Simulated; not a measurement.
# Rh4Ti4As4, PBE: a self-consistent calculation at fixed positions

Program: an electronic-structure code (development build), plane waves with its own PAW datasets. The cell is strained, with displaced atoms. It was generated, and needn't be a real material.

## Input

Lengths are in Å, energies in eV and positions fractional. Keys for the starting density, mixing and convergence are left out.

```yaml
crystal:
  lattice:
    - [6.284268, 0.02365, -0.004302]
    - [0.014248, 3.79978, 0.022303]
    - [-0.005018, 0.043181, 7.370649]
  atoms:
    - { symbol: Rh, position: [0.849384, 0.250396, 0.078406] }
    - { symbol: Rh, position: [0.647122, 0.744457, 0.571402] }
    - { symbol: Rh, position: [0.348847, 0.270733, 0.442504] }
    - { symbol: Rh, position: [0.148933, 0.748416, 0.937166] }
    - { symbol: Ti, position: [0.967531, 0.258883, 0.684407] }
    - { symbol: Ti, position: [0.521067, 0.759601, 0.208493] }
    - { symbol: Ti, position: [0.482736, 0.277925, 0.821628] }
    - { symbol: Ti, position: [0.041341, 0.752006, 0.312737] }
    - { symbol: As, position: [0.230868, 0.248416, 0.128684] }
    - { symbol: As, position: [0.261936, 0.742207, 0.618441] }
    - { symbol: As, position: [0.744466, 0.258157, 0.373508] }
    - { symbol: As, position: [0.76111, 0.748173, 0.876663] }
kpoints:
  mp_grid: { grid: [3, 5, 3], shift: [0.5, 0.0, 0.5] }
magnetization:
  spin_polarized: false
scf:
  occupations: { method: cold, width: 0.0867 }
  lower_state_search: "off"
hamiltonian:
  pseudopotentials: { kind: paw }
  xc: pbe
basis:
  ecutwfc: 420
```

## Result

- Free energy: -55044.4134 eV per cell, -4587.0345 eV per atom (its zero depends on the PAW datasets)
- Energy extrapolated to zero smearing: -55044.4164 eV per cell
- Valence electrons: 176
- k-points at the start of the run: 23
- Spin: not polarised

Electrons near each atom are the smooth valence density's integral over a sphere (radii in Å: Rh 1.40, Ti 1.40, As 1.40). The spheres may overlap, only waves up to 11 Å⁻¹ are summed, and the values aren't ionic charges.

| Atom | Electrons |
|---|---|
| Rh 1 | 16.73 |
| Rh 2 | 16.70 |
| Rh 3 | 16.77 |
| Rh 4 | 16.63 |
| Ti 5 | 10.93 |
| Ti 6 | 10.96 |
| Ti 7 | 10.93 |
| Ti 8 | 11.03 |
| As 9 | 14.75 |
| As 10 | 14.79 |
| As 11 | 14.77 |
| As 12 | 14.71 |

Long-wave Fourier components of the smooth valence density, as the integral over the cell of the density times exp(-iG·r), in electrons:

| h k l | d, Å | Re | Im |
|---|---|---|---|
| 0 0 1 | 7.370 | -1.93 | -1.75 |
| 1 0 0 | 6.284 | 0.57 | -0.36 |
| 1 0 -1 | 4.785 | 20.2 | 2.61 |
| 1 0 1 | 4.779 | 17.4 | -0.63 |
| 0 1 0 | 3.800 | -4.80 | 0.24 |
| 0 0 2 | 3.685 | 8.90 | -0.81 |
| 0 1 1 | 3.393 | -18.3 | -2.58 |
| 0 1 -1 | 3.361 | 22.4 | 1.50 |
| 1 1 0 | 3.262 | 3.58 | -0.49 |
| 1 -1 0 | 3.241 | -0.26 | 2.10 |
| 1 0 -2 | 3.181 | 10.8 | -0.67 |
| 1 0 2 | 3.177 | -10.6 | -5.32 |
| 2 0 0 | 3.142 | -26.2 | -1.59 |
| 1 1 1 | 2.994 | -0.95 | 0.11 |

This state isn't known to be the ground state.
